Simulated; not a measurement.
# Zn10Cd6, PBE: a self-consistent calculation at fixed positions

Program: an electronic-structure code (development build), plane waves with its own PAW datasets. The cell is a known structure type with other elements put in, then strained and with its atoms displaced. It was generated, and needn't be a real material.

## Input

Lengths are in Å, energies in eV and positions fractional. Keys for the starting density, mixing and convergence are left out.

```yaml
crystal:
  lattice:
    - [10.701459, 0.037485, -0.024484]
    - [0.019049, 5.456858, 0.09532]
    - [-0.009418, 0.072154, 4.100672]
  atoms:
    - { symbol: Zn, position: [0.229876, 0.091869, 0.964642] }
    - { symbol: Zn, position: [0.78111, 0.911461, 0.033468] }
    - { symbol: Zn, position: [0.745001, 0.404812, 0.992118] }
    - { symbol: Zn, position: [0.272666, 0.583244, 0.991588] }
    - { symbol: Cd, position: [0.166296, 0.337585, 0.502991] }
    - { symbol: Cd, position: [0.847841, 0.641023, 0.485574] }
    - { symbol: Cd, position: [0.659704, 0.175403, 0.445223] }
    - { symbol: Cd, position: [0.343312, 0.870762, 0.463449] }
    - { symbol: Zn, position: [0.008161, 0.503709, 0.989943] }
    - { symbol: Zn, position: [0.502135, 0.036729, 0.019583] }
    - { symbol: Zn, position: [0.381621, 0.294881, 0.504909] }
    - { symbol: Zn, position: [0.613927, 0.670253, 0.500297] }
    - { symbol: Zn, position: [0.891389, 0.176114, 0.527766] }
    - { symbol: Zn, position: [0.107667, 0.810488, 0.55111] }
    - { symbol: Cd, position: [0.012116, 0.006956, 0.966077] }
    - { symbol: Cd, position: [0.496378, 0.486153, 0.980916] }
kpoints:
  mp_grid: { grid: [2, 4, 5], shift: [0.0, 0.0, 0.5] }
magnetization:
  spin_polarized: false
scf:
  occupations: { method: fermi_dirac }
  lower_state_search: "off"
hamiltonian:
  pseudopotentials: { kind: paw }
  xc: pbe
basis:
  ecutwfc: 420
```

## Result

- Free energy: -82708.9681 eV per cell, -5169.3105 eV per atom (its zero depends on the PAW datasets)
- Energy extrapolated to zero smearing: -82708.9050 eV per cell
- Valence electrons: 240
- k-points at the start of the run: 22
- Spin: not polarised

Electrons near each atom are the smooth valence density's integral over a sphere (radii in Å: Zn 1.40, Cd 1.40). The spheres may overlap, only waves up to 11 Å⁻¹ are summed, and the values aren't ionic charges.

| Atom | Electrons |
|---|---|
| Zn 1 | 11.72 |
| Zn 2 | 11.48 |
| Zn 3 | 11.52 |
| Zn 4 | 11.49 |
| Cd 5 | 19.17 |
| Cd 6 | 19.12 |
| Cd 7 | 19.10 |
| Cd 8 | 19.11 |
| Zn 9 | 11.34 |
| Zn 10 | 11.41 |
| Zn 11 | 11.73 |
| Zn 12 | 11.43 |
| Zn 13 | 11.56 |
| Zn 14 | 11.64 |
| Cd 15 | 19.28 |
| Cd 16 | 19.19 |

Long-wave Fourier components of the smooth valence density, as its integral over the cell times exp(-iG·r), in electrons:

| h k l | d, Å | Re | Im |
|---|---|---|---|
| 1 0 0 | 10.701 | 2.16 | -3.27 |
| 0 1 0 | 5.454 | 0.07 | -10.1 |
| 2 0 0 | 5.351 | -6.77 | 2.13 |
| 1 1 0 | 4.873 | 7.86 | 0.51 |
| 1 -1 0 | 4.846 | 10.1 | -10.5 |
| 0 0 1 | 4.099 | -11.3 | 0.76 |
| 1 0 -1 | 3.834 | -7.81 | -11.3 |
| 2 1 0 | 3.833 | -15.0 | 2.61 |
| 1 0 1 | 3.821 | 8.73 | 9.59 |
| 2 -1 0 | 3.806 | 17.4 | -0.95 |
| 3 0 0 | 3.567 | -1.74 | -1.88 |
| 0 1 1 | 3.333 | 0.06 | -3.69 |
| 2 0 -1 | 3.261 | 26.4 | -9.18 |
| 2 0 1 | 3.246 | 31.4 | 6.03 |

This state isn't known to be the ground state.
